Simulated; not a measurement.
# PrAs, PBE: a self-consistent calculation at fixed positions

Program: an electronic-structure code (development build), plane waves with its own PAW datasets. The cell is a crystal's, with a point defect. It was generated, and needn't be a real material.

## Input

Lengths are in Å, energies in eV and positions fractional. Keys for the starting density, mixing and convergence are left out.

```yaml
crystal:
  lattice:
    - [0.037758, 2.90252, 3.013845]
    - [3.017829, 0.015477, 3.036126]
    - [3.019784, 2.926756, 0.013523]
  atoms:
    - { symbol: Pr, position: [0.045841, 0.968842, 0.968198] }
    - { symbol: As, position: [0.581623, 0.466013, 0.515479] }
kpoints:
  mp_grid: { grid: [5, 5, 5], shift: [0.5, 0.0, 0.0] }
magnetization:
  spin_polarized: false
scf:
  occupations: { method: fermi_dirac }
  lower_state_search: "off"
hamiltonian:
  pseudopotentials: { kind: paw }
  xc: pbe
basis:
  ecutwfc: 420
```

## Result

- Free energy: -11792.8430 eV per cell, -5896.4215 eV per atom (its zero depends on the PAW datasets)
- Energy extrapolated to zero smearing: -11792.6193 eV per cell
- Valence electrons: 28
- k-points at the start of the run: 63
- Spin: not polarised

Electrons near each atom are the smooth valence density's integral over a sphere (radii in Å: Pr 1.40, As 1.40). The spheres may overlap, only waves up to 11 Å⁻¹ are summed, and the values aren't ionic charges.

| Atom | Electrons |
|---|---|
| Pr 1 | 10.45 |
| As 2 | 14.26 |

Long-wave Fourier components of the smooth valence density, as its integral over the cell times exp(-iG·r), in electrons:

| h k l | d, Å | Re | Im |
|---|---|---|---|
| 1 1 1 | 3.459 | -3.54 | 5.02 |
| 0 0 1 | 3.439 | -4.45 | 2.41 |
| 0 1 0 | 3.435 | -4.24 | -1.05 |
| 1 0 0 | 3.401 | -3.23 | 3.52 |
| 1 1 0 | 3.018 | 15.3 | -3.52 |
| 0 1 1 | 3.000 | 15.2 | 3.30 |
| 1 0 1 | 2.907 | 13.3 | -6.15 |
| 1 2 1 | 2.140 | 10.3 | -0.51 |
| 1 0 -1 | 2.115 | 9.40 | -4.37 |
| 1 1 2 | 2.102 | 9.22 | -2.70 |
| 0 1 -1 | 2.097 | 9.84 | 2.28 |
| 2 1 1 | 2.090 | 7.26 | -6.36 |
| 1 -1 0 | 2.074 | 7.86 | -6.14 |
| 2 2 1 | 1.819 | -3.14 | 4.17 |

This state isn't known to be the ground state.
